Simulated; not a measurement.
# In2Os2, r2SCAN: a self-consistent calculation at fixed positions

Program: an electronic-structure code (development build), plane waves with its own PAW datasets. The cell is a known structure type with other elements put in, at an estimated volume. It was generated, and needn't be a real material.

## Input

Lengths are in Å, energies in eV and positions fractional. Keys for the starting density, mixing and convergence are left out.

```yaml
crystal:
  lattice:
    - [3.71271661, 0.0, 0.0]
    - [-1.8563583, 3.21530975, 0.0]
    - [0.0, 0.0, 5.982592]
  atoms:
    - { symbol: In, position: [0.33333, 0.66667, 0.0] }
    - { symbol: In, position: [0.66666, 0.33333, 0.5] }
    - { symbol: Os, position: [0.33333, 0.66667, 0.385] }
    - { symbol: Os, position: [0.66666, 0.33333, 0.885] }
kpoints:
  mp_grid: { grid: [6, 6, 3], shift: [0.0, 0.0, 0.0] }
magnetization:
  spin_polarized: false
scf:
  occupations: { method: cold, width: 0.0195 }
  lower_state_search: "off"
hamiltonian:
  pseudopotentials: { kind: paw }
  xc: r2scan
basis:
  ecutwfc: 500
```

## Result

- Free energy: -34003.4259 eV per cell, -8500.8565 eV per atom (its zero depends on the PAW datasets)
- Energy extrapolated to zero smearing: -34003.4255 eV per cell
- Valence electrons: 58
- k-points at the start of the run: 14
- Spin: not polarised

Electrons near each atom are the smooth valence density's integral over a sphere (radii in Å: In 1.40, Os 1.40). The spheres may overlap, only waves up to 11 Å⁻¹ are summed, and the values aren't ionic charges.

| Atom | Electrons |
|---|---|
| In 1 | 12.86 |
| In 2 | 12.86 |
| Os 3 | 15.64 |
| Os 4 | 15.64 |

Long-wave Fourier components of the smooth valence density, as its integral over the cell times exp(-iG·r), in electrons:

| h k l | d, Å | Re | Im |
|---|---|---|---|
| 0 1 0 | 3.215 | -17.8 | 0.00 |
| 1 -1 0 | 3.215 | -17.8 | 0.00 |
| 1 0 0 | 3.215 | -17.8 | 0.00 |
| 0 0 2 | 2.991 | 17.4 | 18.2 |
| 0 1 1 | 2.832 | 9.92 | 1.16 |
| 0 1 -1 | 2.832 | -9.92 | 1.16 |
| 1 0 1 | 2.832 | -9.92 | -1.16 |
| 1 0 -1 | 2.832 | 9.92 | -1.16 |
| 1 -1 1 | 2.832 | 9.92 | 1.16 |
| 1 -1 -1 | 2.832 | -9.92 | 1.16 |
| 0 1 2 | 2.190 | -6.12 | -6.09 |
| 0 1 -2 | 2.190 | -6.12 | 6.09 |
| 1 0 2 | 2.190 | -6.12 | -6.09 |
| 1 0 -2 | 2.190 | -6.12 | 6.09 |

This state isn't known to be the ground state.
